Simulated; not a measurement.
# Hf2B2Te2, a composed functional: a self-consistent calculation at fixed positions

Program: an electronic-structure code (development build), plane waves with its own PAW datasets. The cell is a known structure type with other elements put in, then strained and with its atoms displaced. It was generated, and needn't be a real material.

## Input

Lengths are in Å, energies in eV and positions fractional. Keys for the starting density, mixing and convergence are left out.

```yaml
crystal:
  lattice:
    - [3.363973, -0.044448, -0.021033]
    - [-0.044448, 3.59118, 0.009754]
    - [-0.055763, 0.025859, 9.564497]
  atoms:
    - { symbol: Hf, position: [0.003197, 0.558232, 0.224275] }
    - { symbol: Hf, position: [0.511343, 0.964231, 0.789447] }
    - { symbol: B, position: [0.940615, 0.055783, 3.1e-05] }
    - { symbol: B, position: [0.546986, 0.453962, 0.996388] }
    - { symbol: Te, position: [0.017093, 0.527041, 0.638269] }
    - { symbol: Te, position: [0.498474, 0.049928, 0.357794] }
kpoints:
  mp_grid: { grid: [5, 5, 2], shift: [0.5, 0.5, 0.0] }
magnetization:
  spin_polarized: false
scf:
  occupations: { method: fermi_dirac, width: 0.0859 }
  lower_state_search: "off"
hamiltonian:
  pseudopotentials: { kind: paw }
  xc: { exchange: pbe, correlation: none }
basis:
  ecutwfc: 420
```

## Result

- Free energy: -45314.1527 eV per cell, -7552.3588 eV per atom (its zero depends on the PAW datasets)
- Energy extrapolated to zero smearing: -45314.1124 eV per cell
- Valence electrons: 90
- k-points at the start of the run: 26
- Spin: not polarised

Electrons near each atom are the smooth valence density's integral over a sphere (radii in Å: Hf 1.40, B 1.15, Te 1.40). The spheres may overlap, only waves up to 11 Å⁻¹ are summed, and the values aren't ionic charges.

| Atom | Electrons |
|---|---|
| Hf 1 | 24.04 |
| Hf 2 | 24.03 |
| B 3 | 2.47 |
| B 4 | 2.45 |
| Te 5 | 14.41 |
| Te 6 | 14.48 |

Long-wave Fourier components of the smooth valence density, as its integral over the cell times exp(-iG·r), in electrons:

| h k l | d, Å | Re | Im |
|---|---|---|---|
| 0 0 1 | 9.564 | -3.45 | -0.60 |
| 0 0 2 | 4.782 | -40.0 | 3.41 |
| 0 1 0 | 3.590 | 0.40 | 8.60 |
| 0 1 1 | 3.367 | 0.74 | 21.1 |
| 1 0 0 | 3.363 | -0.08 | 0.84 |
| 0 1 -1 | 3.356 | 3.36 | -17.2 |
| 0 0 3 | 3.188 | -0.38 | 3.49 |
| 1 0 -1 | 3.184 | -0.83 | 21.9 |
| 1 0 1 | 3.161 | -2.57 | -17.8 |
| 0 1 2 | 2.878 | 4.52 | 20.6 |
| 0 1 -2 | 2.864 | -4.31 | -39.5 |
| 1 0 -2 | 2.767 | 0.77 | 30.5 |
| 1 0 2 | 2.736 | -2.27 | -29.6 |
| 1 -1 0 | 2.486 | -42.3 | -3.56 |

This state isn't known to be the ground state.
